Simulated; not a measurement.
# CeHg2, PBE: a self-consistent calculation at fixed positions

Program: an electronic-structure code (development build), plane waves with its own PAW datasets. The cell is a known structure type with other elements put in, then strained and with its atoms displaced. It was generated, and needn't be a real material.

## Input

Lengths are in Å, energies in eV and positions fractional. Keys for the starting density, mixing and convergence are left out.

```yaml
crystal:
  lattice:
    - [0.109497, 3.581331, 3.47537]
    - [3.427404, 0.062391, 3.522475]
    - [3.486409, 3.687442, 0.003386]
  atoms:
    - { symbol: Ce, position: [0.994656, 0.001105, 0.002891] }
    - { symbol: Hg, position: [0.258487, 0.245544, 0.257288] }
    - { symbol: Hg, position: [0.747353, 0.7591, 0.732035] }
kpoints:
  mp_grid: { grid: [5, 5, 5], shift: [0.0, 0.0, 0.5] }
magnetization:
  spin_polarized: false
scf:
  occupations: { method: fermi_dirac }
  lower_state_search: "off"
hamiltonian:
  pseudopotentials: { kind: paw }
  xc: pbe
basis:
  ecutwfc: 420
```

## Result

- Free energy: -34202.5564 eV per cell, -11400.8521 eV per atom (its zero depends on the PAW datasets)
- Energy extrapolated to zero smearing: -34202.4194 eV per cell
- Valence electrons: 52
- k-points at the start of the run: 63
- Spin: not polarised

Electrons near each atom are the smooth valence density's integral over a sphere (radii in Å: Ce 1.40, Hg 1.40). The spheres may overlap, only waves up to 11 Å⁻¹ are summed, and the values aren't ionic charges.

| Atom | Electrons |
|---|---|
| Ce 1 | 9.41 |
| Hg 2 | 18.68 |
| Hg 3 | 18.68 |

Long-wave Fourier components of the smooth valence density, as its integral over the cell times exp(-iG·r), in electrons:

| h k l | d, Å | Re | Im |
|---|---|---|---|
| 1 1 1 | 4.107 | 9.04 | 0.06 |
| 0 0 1 | 4.099 | 4.39 | -0.21 |
| 0 1 0 | 4.010 | 7.95 | -0.06 |
| 1 0 0 | 3.938 | 5.45 | 0.24 |
| 1 0 1 | 3.600 | -22.3 | -0.34 |
| 1 1 0 | 3.497 | -22.2 | 1.08 |
| 0 1 1 | 3.399 | -21.9 | -0.67 |
| 1 1 2 | 2.533 | 24.2 | 0.68 |
| 0 1 -1 | 2.525 | 24.2 | -0.97 |
| 2 1 1 | 2.492 | 23.8 | -0.24 |
| 1 2 1 | 2.456 | 23.5 | -0.28 |
| 1 0 -1 | 2.419 | 23.0 | -0.89 |
| 1 -1 0 | 2.414 | 22.9 | 0.04 |
| 1 0 2 | 2.188 | 5.56 | 0.16 |

This state isn't known to be the ground state.
